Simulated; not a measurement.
# SbBr6Rb2, r2SCAN with spin-orbit coupling: a self-consistent calculation at fixed positions

Program: an electronic-structure code (development build), plane waves with its own PAW datasets. The cell is a known structure type with other elements put in, at an estimated volume. It was generated, and needn't be a real material.

## Input

Lengths are in Å, energies in eV and positions fractional. Keys for the starting density, mixing and convergence are left out.

```yaml
crystal:
  lattice:
    - [0.0, 5.263969, 5.263969]
    - [5.263969, 0.0, 5.263969]
    - [5.263969, 5.263969, 0.0]
  atoms:
    - { symbol: Sb, position: [0.0, 0.0, 0.0] }
    - { symbol: Br, position: [0.7603, 0.2397, 0.2397] }
    - { symbol: Br, position: [0.2397, 0.7603, 0.2397] }
    - { symbol: Br, position: [0.2397, 0.7603, 0.7603] }
    - { symbol: Br, position: [0.7603, 0.2397, 0.7603] }
    - { symbol: Br, position: [0.2397, 0.2397, 0.7603] }
    - { symbol: Br, position: [0.7603, 0.7603, 0.2397] }
    - { symbol: Rb, position: [0.25, 0.25, 0.25] }
    - { symbol: Rb, position: [0.75, 0.75, 0.75] }
kpoints:
  mp_grid: { grid: [3, 3, 3], shift: [0.0, 0.0, 0.0] }
magnetization:
  noncollinear: true
  spin_orbit: true
scf:
  occupations: { method: fermi_dirac }
hamiltonian:
  pseudopotentials: { kind: paw_fr }
  xc: r2scan
basis:
  ecutwfc: 500
```

## Result

- Free energy: -29783.3661 eV per cell, -3309.2629 eV per atom (its zero depends on the PAW datasets)
- Energy extrapolated to zero smearing: -29783.3280 eV per cell
- Valence electrons: 75
- k-points at the start of the run: 4
- Spin: spinor wavefunctions, with every site's spin moment under 0.01 μB

Electrons near each atom are the smooth valence density's integral over a sphere (radii in Å: Sb 1.40, Br 1.40, Rb 1.40). The spheres may overlap, only waves up to 11 Å⁻¹ are summed, and the values aren't ionic charges.

| Atom | Electrons |
|---|---|
| Sb 1 | 13.25 |
| Br 2 | 6.17 |
| Br 3 | 6.17 |
| Br 4 | 6.17 |
| Br 5 | 6.17 |
| Br 6 | 6.17 |
| Br 7 | 6.17 |
| Rb 8 | 7.44 |
| Rb 9 | 7.44 |

Long-wave Fourier components of the smooth valence density, as its integral over the cell times exp(-iG·r), in electrons:

| h k l | d, Å | Re | Im |
|---|---|---|---|
| 0 1 0 | 6.078 | 14.9 | 0.00 |
| 1 0 0 | 6.078 | 14.9 | 0.00 |
| 1 1 1 | 6.078 | 14.9 | 0.00 |
| 0 0 1 | 6.078 | 14.9 | 0.00 |
| 0 1 1 | 5.264 | 9.46 | 0.00 |
| 1 0 1 | 5.264 | 9.46 | 0.00 |
| 1 1 0 | 5.264 | 9.46 | 0.00 |
| 1 1 2 | 3.722 | 12.7 | 0.00 |
| 1 -1 0 | 3.722 | 12.7 | 0.00 |
| 0 1 -1 | 3.722 | 12.7 | 0.00 |
| 1 0 -1 | 3.722 | 12.7 | 0.00 |
| 1 2 1 | 3.722 | 12.7 | 0.00 |
| 2 1 1 | 3.722 | 12.7 | 0.00 |
| 1 -1 1 | 3.174 | 8.73 | 0.00 |

This state isn't known to be the ground state.
